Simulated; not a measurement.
# Cr3P3Nb3, a composed functional: a self-consistent calculation at fixed positions

Program: an electronic-structure code (development build), plane waves with its own PAW datasets. The cell is a known structure type with other elements put in, then strained and with its atoms displaced. It was generated, and needn't be a real material.

## Input

Lengths are in Å, energies in eV and positions fractional. Keys for the starting density, mixing and convergence are left out.

```yaml
crystal:
  lattice:
    - [6.657085, -0.106087, -0.080788]
    - [-3.420416, 5.813226, 0.076441]
    - [-0.041526, 0.021395, 3.315721]
  atoms:
    - { symbol: Cr, position: [0.254184, 0.997614, 0.946835] }
    - { symbol: Cr, position: [0.746304, 0.728313, 0.937574] }
    - { symbol: Cr, position: [0.999004, 0.262888, 0.002554] }
    - { symbol: P, position: [0.303005, 0.660545, 0.069731] }
    - { symbol: P, position: [0.664273, 0.322345, 0.982283] }
    - { symbol: Nb, position: [0.59475, 0.029842, 0.548687] }
    - { symbol: Nb, position: [0.389793, 0.409496, 0.506465] }
    - { symbol: Nb, position: [0.990428, 0.607429, 0.497843] }
    - { symbol: P, position: [0.981364, 0.990618, 0.47507] }
kpoints:
  mp_grid: { grid: [3, 3, 5], shift: [0.0, 0.5, 0.0] }
magnetization:
  spin_polarized: false
scf:
  occupations: { method: fermi_dirac }
  lower_state_search: "off"
hamiltonian:
  pseudopotentials: { kind: paw }
  xc: { exchange: { slater: 0.49, rpbe: 0.51 }, correlation: lyp }
basis:
  ecutwfc: 420
```

## Result

- Free energy: -25670.6200 eV per cell, -2852.2911 eV per atom (its zero depends on the PAW datasets)
- Energy extrapolated to zero smearing: -25670.5107 eV per cell
- Valence electrons: 96
- k-points at the start of the run: 23
- Spin: not polarised

Electrons near each atom are the smooth valence density's integral over a sphere (radii in Å: Cr 1.40, P 1.39, Nb 1.40). The spheres may overlap, only waves up to 11 Å⁻¹ are summed, and the values aren't ionic charges.

| Atom | Electrons |
|---|---|
| Cr 1 | 13.82 |
| Cr 2 | 13.82 |
| Cr 3 | 13.81 |
| P 4 | 5.09 |
| P 5 | 5.28 |
| Nb 6 | 11.59 |
| Nb 7 | 11.45 |
| Nb 8 | 11.61 |
| P 9 | 5.23 |

Long-wave Fourier components of the smooth valence density, as its integral over the cell times exp(-iG·r), in electrons:

| h k l | d, Å | Re | Im |
|---|---|---|---|
| 1 -1 0 | 5.841 | 2.94 | -3.08 |
| 0 1 0 | 5.758 | 2.98 | -0.94 |
| 1 0 0 | 5.683 | 6.00 | 0.01 |
| 1 -2 0 | 3.371 | -19.7 | -9.24 |
| 2 -1 0 | 3.326 | -10.1 | 4.46 |
| 0 0 1 | 3.315 | 8.54 | 8.52 |
| 1 1 0 | 3.280 | -13.6 | -3.74 |
| 2 -2 0 | 2.921 | 2.90 | 0.60 |
| 1 -1 -1 | 2.918 | 4.38 | -1.69 |
| 0 1 1 | 2.888 | 5.75 | 4.07 |
| 1 0 -1 | 2.882 | 11.7 | 2.33 |
| 0 2 0 | 2.879 | 1.31 | -3.62 |
| 0 1 -1 | 2.858 | 10.4 | -4.75 |
| 1 -1 1 | 2.849 | 11.3 | 2.33 |

This state isn't known to be the ground state.
